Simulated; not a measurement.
# Ni4Sb4S4, r2SCAN: a self-consistent calculation at fixed positions

Program: an electronic-structure code (development build), plane waves with its own PAW datasets. The cell matches entry 1544687 of the Crystallography Open Database, at 0.993 times its volume per atom.

## Input

Lengths are in Å, energies in eV and positions fractional. Keys for the starting density, mixing and convergence are left out.

```yaml
crystal:
  lattice:
    - [5.866672, 0.0, 0.0]
    - [0.0, 5.866672, 0.0]
    - [0.0, 0.0, 5.866672]
  atoms:
    - { symbol: Ni, position: [0.976, 0.976, 0.976] }
    - { symbol: Ni, position: [0.524, 0.024, 0.476] }
    - { symbol: Ni, position: [0.476, 0.524, 0.024] }
    - { symbol: Ni, position: [0.024, 0.476, 0.524] }
    - { symbol: Sb, position: [0.375, 0.125, 0.875] }
    - { symbol: Sb, position: [0.125, 0.875, 0.375] }
    - { symbol: Sb, position: [0.875, 0.375, 0.125] }
    - { symbol: Sb, position: [0.625, 0.625, 0.625] }
    - { symbol: S, position: [0.39, 0.39, 0.39] }
    - { symbol: S, position: [0.11, 0.61, 0.89] }
    - { symbol: S, position: [0.89, 0.11, 0.61] }
    - { symbol: S, position: [0.61, 0.89, 0.11] }
kpoints:
  mp_grid: { grid: [3, 3, 3], shift: [0.5, 0.5, 0.5] }
magnetization:
  spin_polarized: false
scf:
  occupations: { method: fermi_dirac }
  lower_state_search: "off"
hamiltonian:
  pseudopotentials: { kind: paw }
  xc: r2scan
basis:
  ecutwfc: 500
```

## Result

- Free energy: -53004.8053 eV per cell, -4417.0671 eV per atom (its zero depends on the PAW datasets)
- Energy extrapolated to zero smearing: -53004.6908 eV per cell
- Valence electrons: 156
- k-points at the start of the run: 4
- Spin: not polarised

Electrons near each atom are the smooth valence density's integral over a sphere (radii in Å: Ni 1.38, Sb 1.40, S 1.32). The spheres may overlap, only waves up to 11 Å⁻¹ are summed, and the values aren't ionic charges.

| Atom | Electrons |
|---|---|
| Ni 1 | 17.96 |
| Ni 2 | 17.96 |
| Ni 3 | 17.96 |
| Ni 4 | 17.96 |
| Sb 5 | 13.23 |
| Sb 6 | 13.23 |
| Sb 7 | 13.23 |
| Sb 8 | 13.23 |
| S 9 | 5.55 |
| S 10 | 5.55 |
| S 11 | 5.55 |
| S 12 | 5.55 |

Long-wave Fourier components of the smooth valence density, as its integral over the cell times exp(-iG·r), in electrons:

| h k l | d, Å | Re | Im |
|---|---|---|---|
| 0 1 1 | 4.148 | 0.00 | -5.29 |
| 0 1 -1 | 4.148 | 0.00 | -5.29 |
| 1 0 1 | 4.148 | 0.00 | -5.29 |
| 1 0 -1 | 4.148 | 0.00 | 5.29 |
| 1 1 0 | 4.148 | 0.00 | -5.29 |
| 1 -1 0 | 4.148 | 0.00 | -5.29 |
| 1 1 1 | 3.387 | 36.3 | -10.7 |
| 1 1 -1 | 3.387 | 36.3 | 10.7 |
| 1 -1 1 | 3.387 | 36.3 | 10.7 |
| 1 -1 -1 | 3.387 | 36.3 | -10.7 |
| 0 0 2 | 2.933 | 53.5 | 0.00 |
| 0 2 0 | 2.933 | 53.5 | 0.00 |
| 2 0 0 | 2.933 | 53.5 | 0.00 |
| 0 1 2 | 2.624 | 0.00 | 30.9 |

This state isn't known to be the ground state.
